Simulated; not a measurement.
# Li2SnAg, a composed functional: a self-consistent calculation at fixed positions

Program: an electronic-structure code (development build), plane waves with its own PAW datasets. The cell is strained, with displaced atoms. It was generated, and needn't be a real material.

## Input

Lengths are in Å, energies in eV and positions fractional. Keys for the starting density, mixing and convergence are left out.

```yaml
crystal:
  lattice:
    - [-0.000664, 3.224944, 3.222825]
    - [3.217188, 0.00198, 3.220181]
    - [3.217644, 3.222756, 0.001524]
  atoms:
    - { symbol: Li, position: [0.269608, 0.283572, 0.245591] }
    - { symbol: Li, position: [0.709651, 0.756428, 0.749037] }
    - { symbol: Sn, position: [0.538591, 0.470089, 0.461415] }
    - { symbol: Ag, position: [0.938258, 0.999227, 0.068737] }
kpoints:
  mp_grid: { grid: [3, 3, 3], shift: [0, 0, 0] }
magnetization:
  spin_polarized: false
scf:
  occupations: { method: fermi_dirac }
hamiltonian:
  pseudopotentials: { kind: paw }
  xc: { exchange: pbe, correlation: pbe, exx: { coeff: 0.415 } }
basis:
  ecutwfc: 420
```

## Result

The hybrid ran on the mesh above. Its free energy and density were then corrected to a 5×5×5 mesh, by adding the change that a PBE run showed between the two meshes.

- Free energy: -14035.2199 eV per cell, -3508.8050 eV per atom (its zero depends on the PAW datasets)
- Valence electrons: 39
- k-points at the start of the run: 14
- Spin: not polarised

Electrons near each atom are the smooth valence density's integral over a sphere (radii in Å: Li 1.40, Sn 1.40, Ag 1.40). The spheres may overlap, only waves up to 11 Å⁻¹ are summed, and the values aren't ionic charges.

| Atom | Electrons |
|---|---|
| Li 1 | 3.00 |
| Li 2 | 2.96 |
| Sn 3 | 12.27 |
| Ag 4 | 18.12 |

Long-wave Fourier components of the smooth valence density, as the integral over the cell of the density times exp(-iG·r), in electrons:

| h k l | d, Å | Re | Im |
|---|---|---|---|
| 1 0 0 | 3.721 | 3.27 | 7.72 |
| 1 1 1 | 3.720 | 6.12 | -2.41 |
| 0 0 1 | 3.717 | 3.85 | -8.34 |
| 0 1 0 | 3.717 | 4.66 | -1.67 |
| 1 0 1 | 3.223 | 18.1 | -0.90 |
| 1 1 0 | 3.221 | 17.1 | 4.88 |
| 0 1 1 | 3.218 | 16.1 | -1.51 |
| 2 1 1 | 2.280 | 18.2 | 3.11 |
| 1 -1 0 | 2.277 | 17.8 | 1.72 |
| 1 1 2 | 2.277 | 17.3 | -2.01 |
| 1 0 -1 | 2.277 | 15.2 | 4.48 |
| 0 1 -1 | 2.277 | 18.1 | 3.38 |
| 1 2 1 | 2.276 | 18.4 | 1.40 |
| 2 0 1 | 1.944 | 3.74 | 4.09 |

This state isn't known to be the ground state.
